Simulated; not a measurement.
# O2NaAu, r2SCAN: a self-consistent calculation at fixed positions

Program: an electronic-structure code (development build), plane waves with its own PAW datasets. The cell is a slab in vacuum. It was generated, and needn't be a real material.

## Input

Lengths are in Å, energies in eV and positions fractional. Keys for the starting density, mixing and convergence are left out.

```yaml
crystal:
  lattice:
    - [5.222271, 0.0, 0.0]
    - [-0.061653, 2.683618, 0.0]
    - [0.0, 0.0, 11.58619]
  atoms:
    - { symbol: O, position: [0.247664, 0.499985, 0.071067] }
    - { symbol: O, position: [0.752234, 0.508752, 0.072719] }
    - { symbol: Na, position: [0.511072, 0.007752, 0.209293] }
    - { symbol: Au, position: [0.005291, 0.00547, 0.071561] }
kpoints:
  mp_grid: { grid: [4, 7, 1], shift: [0.0, 0.0, 0.0] }
magnetization:
  spin_polarized: false
scf:
  occupations: { method: fermi_dirac }
  lower_state_search: "off"
hamiltonian:
  pseudopotentials: { kind: paw }
  xc: r2scan
basis:
  ecutwfc: 500
```

## Result

- Free energy: -15784.2435 eV per cell, -3946.0609 eV per atom (its zero depends on the PAW datasets)
- Energy extrapolated to zero smearing: -15784.2280 eV per cell
- Valence electrons: 40
- k-points at the start of the run: 15
- Spin: not polarised

Electrons near each atom are the smooth valence density's integral over a sphere (radii in Å: O 0.95, Na 1.40, Au 1.40). The spheres may overlap, only waves up to 11 Å⁻¹ are summed, and the values aren't ionic charges.

| Atom | Electrons |
|---|---|
| O 1 | 5.88 |
| O 2 | 5.82 |
| Na 3 | 8.30 |
| Au 4 | 19.19 |

Long-wave Fourier components of the smooth valence density, as the integral over the cell of the density times exp(-iG·r), in electrons:

| h k l | d, Å | Re | Im |
|---|---|---|---|
| 0 0 1 | 11.586 | 29.5 | -21.4 |
| 0 0 2 | 5.793 | 10.2 | -25.7 |
| 1 0 0 | 5.221 | 8.13 | 0.03 |
| 1 0 1 | 4.760 | 12.2 | 0.27 |
| 1 0 -1 | 4.760 | 11.5 | -0.93 |
| 1 0 2 | 3.878 | 14.8 | -8.15 |
| 1 0 -2 | 3.878 | 14.9 | 6.55 |
| 0 0 3 | 3.862 | -0.07 | -18.2 |
| 1 0 3 | 3.105 | 6.57 | -17.0 |
| 1 0 -3 | 3.105 | 7.95 | 15.9 |
| 0 0 4 | 2.897 | -1.23 | -13.4 |
| 0 1 0 | 2.684 | 8.45 | -0.44 |
| 0 1 1 | 2.614 | 3.05 | -7.12 |
| 0 1 -1 | 2.614 | 3.75 | 6.74 |

This state isn't known to be the ground state.
